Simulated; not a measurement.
# Au4As4Se4, r2SCAN: a self-consistent calculation at fixed positions

Program: an electronic-structure code (development build), plane waves with its own PAW datasets. The cell is a known structure type with other elements put in, then strained and with its atoms displaced. It was generated, and needn't be a real material.

## Input

Lengths are in Å, energies in eV and positions fractional. Keys for the starting density, mixing and convergence are left out.

```yaml
crystal:
  lattice:
    - [6.444702, 0.017474, 0.181007]
    - [0.017474, 6.383402, -0.053852]
    - [0.181007, -0.053852, 6.427999]
  atoms:
    - { symbol: Au, position: [0.003881, 0.952769, 0.979176] }
    - { symbol: Au, position: [0.525402, 0.987667, 0.489913] }
    - { symbol: Au, position: [0.498949, 0.493321, 0.013508] }
    - { symbol: Au, position: [0.98273, 0.501475, 0.513463] }
    - { symbol: As, position: [0.622949, 0.606757, 0.596734] }
    - { symbol: As, position: [0.889568, 0.400083, 0.12496] }
    - { symbol: As, position: [0.115896, 0.897902, 0.366244] }
    - { symbol: As, position: [0.393086, 0.123699, 0.895465] }
    - { symbol: Se, position: [0.367197, 0.383809, 0.405001] }
    - { symbol: Se, position: [0.109342, 0.625817, 0.862935] }
    - { symbol: Se, position: [0.909422, 0.118877, 0.607903] }
    - { symbol: Se, position: [0.610944, 0.908523, 0.135637] }
kpoints:
  mp_grid: { grid: [3, 3, 3], shift: [0.0, 0.5, 0.0] }
magnetization:
  spin_polarized: false
scf:
  occupations: { method: fermi_dirac, width: 0.0162 }
  lower_state_search: "off"
hamiltonian:
  pseudopotentials: { kind: paw }
  xc: r2scan
basis:
  ecutwfc: 500
```

## Result

- Free energy: -94023.1391 eV per cell, -7835.2616 eV per atom (its zero depends on the PAW datasets)
- Energy extrapolated to zero smearing: -94023.1368 eV per cell
- Valence electrons: 200
- k-points at the start of the run: 14
- Spin: not polarised

Electrons near each atom are the smooth valence density's integral over a sphere (radii in Å: Au 1.40, As 1.40, Se 1.40). The spheres may overlap, only waves up to 11 Å⁻¹ are summed, and the values aren't ionic charges.

| Atom | Electrons |
|---|---|
| Au 1 | 17.97 |
| Au 2 | 17.91 |
| Au 3 | 17.77 |
| Au 4 | 18.01 |
| As 5 | 13.94 |
| As 6 | 13.78 |
| As 7 | 13.85 |
| As 8 | 13.84 |
| Se 9 | 14.97 |
| Se 10 | 15.20 |
| Se 11 | 15.05 |
| Se 12 | 15.11 |

Long-wave Fourier components of the smooth valence density, as its integral over the cell times exp(-iG·r), in electrons:

| h k l | d, Å | Re | Im |
|---|---|---|---|
| 1 0 0 | 6.437 | 2.84 | 1.84 |
| 0 0 1 | 6.420 | -4.20 | -1.48 |
| 0 1 0 | 6.383 | -0.01 | 3.43 |
| 1 0 1 | 4.679 | 0.73 | 4.64 |
| 0 1 -1 | 4.565 | 2.66 | 7.83 |
| 1 1 0 | 4.546 | -3.10 | 6.39 |
| 1 -1 0 | 4.518 | 0.14 | -4.33 |
| 0 1 1 | 4.488 | 1.97 | 1.23 |
| 1 0 -1 | 4.423 | -3.37 | -12.2 |
| 1 -1 1 | 3.788 | 13.8 | -10.3 |
| 1 1 1 | 3.759 | 13.5 | 11.7 |
| 1 1 -1 | 3.663 | 18.9 | 4.40 |
| 1 -1 -1 | 3.608 | 8.01 | -11.4 |
| 2 0 0 | 3.219 | 62.2 | -2.74 |

This state isn't known to be the ground state.
